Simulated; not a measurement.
# La2Co2O3Se2, PBE +U: a self-consistent calculation at fixed positions

Program: an electronic-structure code (development build), plane waves with its own PAW datasets. The cell is strained, with displaced atoms. It was generated, and needn't be a real material.

## Input

Lengths are in Å, energies in eV and positions fractional. Keys for the starting density, mixing and convergence are left out.

```yaml
crystal:
  lattice:
    - [-0.033005, 4.231565, 0.067255]
    - [4.031986, -0.033005, 0.007968]
    - [1.981454, 1.947035, -9.627256]
  atoms:
    - { symbol: La, position: [0.682288, 0.670334, 0.63718] }
    - { symbol: La, position: [0.275342, 0.357876, 0.359024] }
    - { symbol: Co, position: [0.033081, 0.526162, 0.009852] }
    - { symbol: Co, position: [0.481598, 0.970436, 0.004561] }
    - { symbol: O, position: [0.222846, 0.718509, 0.500753] }
    - { symbol: O, position: [0.746506, 0.22154, 0.497956] }
    - { symbol: O, position: [0.526935, 0.530032, 0.995458] }
    - { symbol: Se, position: [0.051575, 0.153466, 0.800899] }
    - { symbol: Se, position: [0.877649, 0.902543, 0.196348] }
kpoints:
  mp_grid: { grid: [4, 5, 2], shift: [0.0, 0.0, 0.5] }
magnetization:
  spin_polarized: true
scf:
  occupations: { method: fermi_dirac }
hamiltonian:
  pseudopotentials: { kind: paw }
  xc: pbe
  hubbard:
    projectors: all-electron-ortho-atomic
    sites: [{ species: Co, l: d, u_eff: 5.96 }]
basis:
  ecutwfc: 420
```

## Result

- Free energy: -35398.0325 eV per cell, -3933.1147 eV per atom (its zero depends on the PAW datasets)
- Energy extrapolated to zero smearing: -35398.0325 eV per cell
- Valence electrons: 106
- k-points at the start of the run: 20
- Spin: collinear
- Total spin moment of the cell: about 6.0 μB

Electrons near each atom are the smooth valence density's integral over a sphere (radii in Å: La 1.40, Co 1.39, O 0.95, Se 1.40). The spheres may overlap, only waves up to 11 Å⁻¹ are summed, and the values aren't ionic charges. The spin moments are the program's own, from other spheres that don't overlap.

| Atom | Electrons | Spin moment, μB |
|---|---|---|
| La 1 | 8.20 | 0.01 |
| La 2 | 8.24 | 0.01 |
| Co 3 | 16.08 | 2.54 |
| Co 4 | 16.42 | 2.36 |
| O 5 | 5.67 | 0.01 |
| O 6 | 5.64 | 0.01 |
| O 7 | 5.70 | 0.13 |
| Se 8 | 15.05 | 0.10 |
| Se 9 | 15.10 | 0.09 |

Long-wave Fourier components of the smooth valence density, as its integral over the cell times exp(-iG·r), in electrons:

| h k l | d, Å | Re | Im |
|---|---|---|---|
| 0 0 1 | 9.661 | 24.1 | -1.39 |
| 0 0 2 | 4.831 | 21.8 | -2.67 |
| 1 0 0 | 4.159 | 13.6 | 0.82 |
| 1 0 1 | 4.105 | 6.37 | -0.74 |
| 0 1 0 | 3.950 | 5.96 | 3.21 |
| 0 1 1 | 3.943 | 14.4 | 2.59 |
| 1 0 -1 | 3.588 | -1.24 | -2.94 |
| 1 0 2 | 3.485 | -3.46 | -4.94 |
| 0 1 -1 | 3.424 | -5.37 | 6.20 |
| 0 1 2 | 3.411 | 1.81 | 5.98 |
| 0 0 3 | 3.220 | 9.31 | -3.44 |
| 1 -1 0 | 2.942 | -2.47 | 12.1 |
| 1 0 -2 | 2.899 | -30.9 | -7.13 |
| 1 1 1 | 2.895 | 1.65 | -0.54 |

This state isn't known to be the ground state.
